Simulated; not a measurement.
# CdTiO3, r2SCAN +U: a self-consistent calculation at fixed positions

Program: an electronic-structure code (development build), plane waves with its own PAW datasets. The cell is strained, with displaced atoms. It was generated, and needn't be a real material.

## Input

Lengths are in Å, energies in eV and positions fractional. Keys for the starting density, mixing and convergence are left out.

```yaml
crystal:
  lattice:
    - [3.642607, -0.075607, 0.100373]
    - [-0.075607, 3.769377, -0.00528]
    - [0.100373, -0.00528, 3.699926]
  atoms:
    - { symbol: Cd, position: [0.981886, 0.01981, 0.0375] }
    - { symbol: Ti, position: [0.509685, 0.514067, 0.478139], spin: -0.93 }
    - { symbol: O, position: [0.008233, 0.937904, 0.503323] }
    - { symbol: O, position: [0.435326, 0.032783, 0.963586] }
    - { symbol: O, position: [0.990403, 0.491169, 0.0512] }
kpoints:
  mp_grid: { grid: [5, 5, 5], shift: [0.5, 0.0, 0.5] }
magnetization:
  spin_polarized: true
scf:
  occupations: { method: fermi_dirac }
  lower_state_search: "off"
hamiltonian:
  pseudopotentials: { kind: paw }
  xc: r2scan
  hubbard:
    projectors: all-electron-ortho-atomic
    sites: [{ species: Ti, l: d, u_eff: 3.72 }]
basis:
  ecutwfc: 500
```

## Result

- Free energy: -12467.5157 eV per cell, -2493.5031 eV per atom (its zero depends on the PAW datasets)
- Valence electrons: 50
- Spin: collinear
- Total spin moment of the cell: about -1.8 μB

Electrons near each atom are the smooth valence density's integral over a sphere (radii in Å: Cd 1.40, Ti 1.40, O 0.95). The spheres may overlap, only waves up to 11 Å⁻¹ are summed, and the values aren't ionic charges. The spin moments are the program's own, from other spheres that don't overlap.

| Atom | Electrons | Spin moment, μB |
|---|---|---|
| Cd 1 | 21.38 | 0.00 |
| Ti 2 | 10.46 | -1.46 |
| O 3 | 5.90 | 0.01 |
| O 4 | 5.99 | 0.01 |
| O 5 | 5.90 | 0.01 |

Eigenvalues of the Hubbard occupation matrices (spin up; spin down):

- Ti 2 3d: 0.04 0.05 0.06 0.06 0.08; 0.06 0.07 0.09 0.89 0.98

Long-wave Fourier components of the smooth valence density, as the integral over the cell of the density times exp(-iG·r), in electrons:

| h k l | d, Å | Re | Im |
|---|---|---|---|
| 0 1 0 | 3.767 | 11.2 | -0.49 |
| 0 0 1 | 3.696 | 11.0 | -4.99 |
| 1 0 0 | 3.636 | 11.9 | 0.30 |
| 1 -1 0 | 2.671 | 14.7 | -1.12 |
| 1 0 1 | 2.666 | 15.2 | -4.21 |
| 0 1 -1 | 2.640 | 14.5 | -5.11 |
| 0 1 1 | 2.637 | 14.1 | -4.26 |
| 1 1 0 | 2.565 | 14.0 | -0.99 |
| 1 0 -1 | 2.524 | 13.0 | 3.70 |
| 1 -1 1 | 2.208 | -3.80 | -0.81 |
| 1 1 1 | 2.145 | -5.12 | -4.12 |
| 1 -1 -1 | 2.124 | -5.66 | 4.16 |
| 1 1 -1 | 2.071 | -4.63 | 1.24 |
| 0 2 0 | 1.883 | 20.3 | -1.78 |

This state isn't known to be the ground state.
